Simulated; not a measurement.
# Nb2P, r2SCAN: a self-consistent calculation at fixed positions

Program: an electronic-structure code (development build), plane waves with its own PAW datasets. The cell is a known structure type with other elements put in, then strained and with its atoms displaced. It was generated, and needn't be a real material.

## Input

Lengths are in Å, energies in eV and positions fractional. Keys for the starting density, mixing and convergence are left out.

```yaml
crystal:
  lattice:
    - [-0.017895, 2.882708, 2.891709]
    - [2.866211, 0.011049, 2.862766]
    - [2.848435, 2.835989, 0.028824]
  atoms:
    - { symbol: Nb, position: [0.23032, 0.239643, 0.293335] }
    - { symbol: Nb, position: [0.725179, 0.763835, 0.765791] }
    - { symbol: P, position: [0.018808, 0.992719, 0.026882] }
kpoints:
  mp_grid: { grid: [5, 6, 6], shift: [0.0, 0.5, 0.0] }
magnetization:
  spin_polarized: false
scf:
  occupations: { method: fermi_dirac }
  lower_state_search: "off"
hamiltonian:
  pseudopotentials: { kind: paw }
  xc: r2scan
basis:
  ecutwfc: 500
```

## Result

- Free energy: -9886.9996 eV per cell, -3295.6665 eV per atom (its zero depends on the PAW datasets)
- Energy extrapolated to zero smearing: -9886.9619 eV per cell
- Valence electrons: 31
- k-points at the start of the run: 90
- Spin: not polarised

Electrons near each atom are the smooth valence density's integral over a sphere (radii in Å: Nb 1.40, P 1.39). The spheres may overlap, only waves up to 11 Å⁻¹ are summed, and the values aren't ionic charges.

| Atom | Electrons |
|---|---|
| Nb 1 | 11.83 |
| Nb 2 | 11.83 |
| P 3 | 5.65 |

Long-wave Fourier components of the smooth valence density, as its integral over the cell times exp(-iG·r), in electrons:

| h k l | d, Å | Re | Im |
|---|---|---|---|
| 1 0 0 | 3.340 | 2.00 | -0.33 |
| 1 1 1 | 3.312 | 2.57 | -0.57 |
| 0 1 0 | 3.295 | 3.38 | 0.10 |
| 0 0 1 | 3.268 | 0.82 | -0.12 |
| 0 1 1 | 2.866 | -11.1 | 2.35 |
| 1 1 0 | 2.862 | -11.2 | -1.82 |
| 1 0 1 | 2.853 | -11.3 | 0.08 |
| 2 1 1 | 2.042 | 8.02 | 0.47 |
| 1 -1 0 | 2.035 | 7.89 | 1.06 |
| 1 2 1 | 2.026 | 7.90 | -0.59 |
| 1 0 -1 | 2.025 | 7.52 | 2.41 |
| 1 1 2 | 2.010 | 7.49 | -1.92 |
| 0 1 -1 | 2.001 | 7.50 | 1.34 |
| 2 1 0 | 1.737 | -0.33 | -0.06 |

This state isn't known to be the ground state.
